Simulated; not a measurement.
# AlC, HSE06: a self-consistent calculation at fixed positions

Program: an electronic-structure code (development build), plane waves with its own PAW datasets. The cell is a known structure type with other elements put in, then strained and with its atoms displaced. It was generated, and needn't be a real material.

## Input

Lengths are in Å, energies in eV and positions fractional. Keys for the starting density, mixing and convergence are left out.

```yaml
crystal:
  lattice:
    - [-0.008921, 2.459211, 2.433612]
    - [2.369487, 0.072574, 2.352117]
    - [2.413512, 2.421741, 0.028549]
  atoms:
    - { symbol: Al, position: [0.983303, 0.006632, 0.000548] }
    - { symbol: C, position: [0.262177, 0.26018, 0.241385] }
kpoints:
  mp_grid: { grid: [4, 4, 4], shift: [0, 0, 0] }
magnetization:
  spin_polarized: false
scf:
  occupations: { method: fermi_dirac }
hamiltonian:
  pseudopotentials: { kind: paw }
  xc: hse06
basis:
  ecutwfc: 420
```

## Result

The hybrid ran on the mesh above. Its free energy and density were then corrected to a 6×7×6 mesh, by adding the change that a PBE run showed between the two meshes.

- Free energy: -787.1651 eV per cell, -393.5825 eV per atom (its zero depends on the PAW datasets)
- Valence electrons: 7
- k-points at the start of the run: 36
- Spin: not polarised

Electrons near each atom are the smooth valence density's integral over a sphere (radii in Å: Al 1.40, C 1.06). The spheres may overlap, only waves up to 11 Å⁻¹ are summed, and the values aren't ionic charges.

| Atom | Electrons |
|---|---|
| Al 1 | 2.54 |
| C 2 | 3.70 |

Long-wave Fourier components of the smooth valence density, as its integral over the cell times exp(-iG·r), in electrons:

| h k l | d, Å | Re | Im |
|---|---|---|---|
| 1 0 0 | 2.812 | 0.13 | -2.18 |
| 1 1 1 | 2.797 | 0.52 | 2.28 |
| 0 0 1 | 2.753 | 0.40 | -2.20 |
| 0 1 0 | 2.687 | 0.09 | -2.11 |
| 1 0 1 | 2.402 | -1.61 | 0.05 |
| 0 1 1 | 2.395 | -1.61 | 0.03 |
| 1 1 0 | 2.376 | -1.59 | 0.27 |
| 2 1 1 | 1.730 | 0.56 | -0.14 |
| 1 1 2 | 1.709 | 0.61 | -0.03 |
| 1 0 -1 | 1.706 | 0.50 | -0.10 |
| 1 -1 0 | 1.683 | 0.44 | -0.02 |
| 1 2 1 | 1.668 | 0.54 | -0.11 |
| 0 1 -1 | 1.652 | 0.49 | -0.08 |
| 2 1 2 | 1.469 | -0.18 | -0.35 |

This state isn't known to be the ground state.
